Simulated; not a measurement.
# Ag8Se8K8, r2SCAN: a self-consistent calculation at fixed positions

Program: an electronic-structure code (development build), plane waves with its own PAW datasets. The cell is strained, with displaced atoms. It was generated, and needn't be a real material.

## Input

Lengths are in Å, energies in eV and positions fractional. Keys for the starting density, mixing and convergence are left out.

```yaml
crystal:
  lattice:
    - [9.087308, 0.005985, 0.104267]
    - [0.005985, 9.053631, 0.021727]
    - [0.087543, 0.018242, 7.573247]
  atoms:
    - { symbol: Ag, position: [0.014038, 0.967689, 0.997444] }
    - { symbol: Ag, position: [0.989256, 0.486449, 0.037959] }
    - { symbol: Ag, position: [0.519325, 0.013502, 0.99983] }
    - { symbol: Ag, position: [0.508115, 0.524413, 0.970213] }
    - { symbol: Ag, position: [0.245835, 0.234613, 0.983844] }
    - { symbol: Ag, position: [0.256078, 0.772517, 0.961592] }
    - { symbol: Ag, position: [0.708864, 0.261549, 0.02216] }
    - { symbol: Ag, position: [0.731589, 0.772344, 0.98085] }
    - { symbol: Se, position: [0.007801, 0.265424, 0.210761] }
    - { symbol: Se, position: [0.00691, 0.757005, 0.213408] }
    - { symbol: Se, position: [0.509445, 0.243499, 0.204345] }
    - { symbol: Se, position: [0.482768, 0.748066, 0.217089] }
    - { symbol: Se, position: [0.295361, 0.020208, 0.772328] }
    - { symbol: Se, position: [0.210936, 0.511331, 0.77197] }
    - { symbol: Se, position: [0.75305, 0.029153, 0.773736] }
    - { symbol: Se, position: [0.749838, 0.49611, 0.768339] }
    - { symbol: K, position: [0.006665, 0.231746, 0.631615] }
    - { symbol: K, position: [0.001068, 0.728014, 0.668504] }
    - { symbol: K, position: [0.507201, 0.238657, 0.604405] }
    - { symbol: K, position: [0.523601, 0.744828, 0.641544] }
    - { symbol: K, position: [0.230601, 0.009814, 0.360806] }
    - { symbol: K, position: [0.24799, 0.526691, 0.362959] }
    - { symbol: K, position: [0.75391, 0.004848, 0.349361] }
    - { symbol: K, position: [0.780306, 0.505864, 0.380238] }
kpoints:
  mp_grid: { grid: [2, 2, 3], shift: [0.5, 0.0, 0.0] }
magnetization:
  spin_polarized: false
scf:
  occupations: { method: fermi_dirac }
  lower_state_search: "off"
hamiltonian:
  pseudopotentials: { kind: paw }
  xc: r2scan
basis:
  ecutwfc: 500
```

## Result

- Free energy: -117012.9348 eV per cell, -4875.5389 eV per atom (its zero depends on the PAW datasets)
- Energy extrapolated to zero smearing: -117012.9344 eV per cell
- Valence electrons: 352
- k-points at the start of the run: 6
- Spin: not polarised

Electrons near each atom are the smooth valence density's integral over a sphere (radii in Å: Ag 1.40, Se 1.40, K 1.40). The spheres may overlap, only waves up to 11 Å⁻¹ are summed, and the values aren't ionic charges.

| Atom | Electrons |
|---|---|
| Ag 1 | 18.01 |
| Ag 2 | 18.08 |
| Ag 3 | 18.10 |
| Ag 4 | 17.96 |
| Ag 5 | 18.00 |
| Ag 6 | 17.99 |
| Ag 7 | 18.19 |
| Ag 8 | 17.94 |
| Se 9 | 15.14 |
| Se 10 | 15.09 |
| Se 11 | 15.27 |
| Se 12 | 15.01 |
| Se 13 | 15.12 |
| Se 14 | 15.04 |
| Se 15 | 15.05 |
| Se 16 | 15.07 |
| K 17 | 7.86 |
| K 18 | 7.89 |
| K 19 | 7.88 |
| K 20 | 7.86 |
| K 21 | 7.85 |
| K 22 | 7.87 |
| K 23 | 7.85 |
| K 24 | 7.88 |

Long-wave Fourier components of the smooth valence density, as the integral over the cell of the density times exp(-iG·r), in electrons:

| h k l | d, Å | Re | Im |
|---|---|---|---|
| 1 0 0 | 9.085 | -4.16 | 2.02 |
| 0 1 0 | 9.053 | 4.81 | 0.06 |
| 0 0 1 | 7.572 | 121 | 6.14 |
| 1 1 0 | 6.417 | -5.47 | -1.13 |
| 1 -1 0 | 6.409 | -14.2 | -7.15 |
| 1 0 1 | 5.884 | -4.67 | -6.33 |
| 0 1 1 | 5.822 | 1.82 | 3.71 |
| 0 1 -1 | 5.795 | 11.8 | 1.63 |
| 1 0 -1 | 5.752 | -8.73 | 8.05 |
| 1 1 1 | 4.944 | 1.35 | -1.86 |
| 1 -1 1 | 4.923 | -0.59 | -1.53 |
| 1 -1 -1 | 4.861 | -2.20 | -9.99 |
| 1 1 -1 | 4.849 | -1.98 | 2.92 |
| 2 0 0 | 4.543 | 5.11 | -19.0 |

This state isn't known to be the ground state.
